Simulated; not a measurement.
# Te2Cu, LDA: a self-consistent calculation at fixed positions

Program: an electronic-structure code (development build), plane waves with its own PAW datasets. The cell is a known structure type with other elements put in, at an estimated volume. It was generated, and needn't be a real material.

## Input

Lengths are in Å, energies in eV and positions fractional. Keys for the starting density, mixing and convergence are left out.

```yaml
crystal:
  lattice:
    - [1.95085362, 3.37897557, 0.0]
    - [-1.95085362, 3.37897557, 0.0]
    - [0.0, 0.0, 5.35287189]
  atoms:
    - { symbol: Te, position: [0.3333, 0.3334, 0.25] }
    - { symbol: Te, position: [0.6667, 0.6666, 0.75] }
    - { symbol: Cu, position: [0.0, 0.0, 0.0], spin: 1, spin_axis: [1.0, 0.0, 0.0] }
kpoints:
  mp_grid: { grid: [5, 5, 4], shift: [0.0, 0.0, 0.0] }
magnetization:
  noncollinear: true
  spin_orbit: false
  spin_spiral: { q: [0.0, 0.0, 0.0] }
scf:
  occupations: { method: fermi_dirac }
hamiltonian:
  pseudopotentials: { kind: paw }
  xc: lda
basis:
  ecutwfc: 420
```

## Result

- Free energy: -20210.1212 eV per cell, -6736.7071 eV per atom (its zero depends on the PAW datasets)
- Energy extrapolated to zero smearing: -20210.0970 eV per cell
- Valence electrons: 51
- k-points at the start of the run: 33
- Spin: spinor wavefunctions, with every site's spin moment under 0.01 μB

Electrons near each atom are the smooth valence density's integral over a sphere (radii in Å: Te 1.40, Cu 1.40). The spheres may overlap, only waves up to 11 Å⁻¹ are summed, and the values aren't ionic charges.

| Atom | Electrons |
|---|---|
| Te 1 | 14.10 |
| Te 2 | 14.10 |
| Cu 3 | 18.79 |

Long-wave Fourier components of the smooth valence density, as its integral over the cell times exp(-iG·r), in electrons:

| h k l | d, Å | Re | Im |
|---|---|---|---|
| 0 0 1 | 5.353 | 17.3 | 0.00 |
| 0 1 0 | 3.379 | 5.00 | 0.00 |
| 1 0 0 | 3.379 | 5.01 | 0.00 |
| 1 1 0 | 3.379 | 5.01 | 0.00 |
| 0 1 1 | 2.857 | -1.31 | 0.00 |
| 0 1 -1 | 2.857 | 29.7 | 0.00 |
| 1 0 1 | 2.857 | -1.31 | 0.00 |
| 1 0 -1 | 2.857 | 29.7 | 0.00 |
| 1 1 1 | 2.857 | 29.7 | 0.00 |
| 1 1 -1 | 2.857 | -1.31 | 0.00 |
| 0 0 2 | 2.676 | -3.12 | 0.00 |
| 0 1 2 | 2.098 | 18.1 | 0.00 |
| 0 1 -2 | 2.098 | 18.1 | 0.00 |
| 1 0 2 | 2.098 | 18.1 | 0.00 |

This state isn't known to be the ground state.
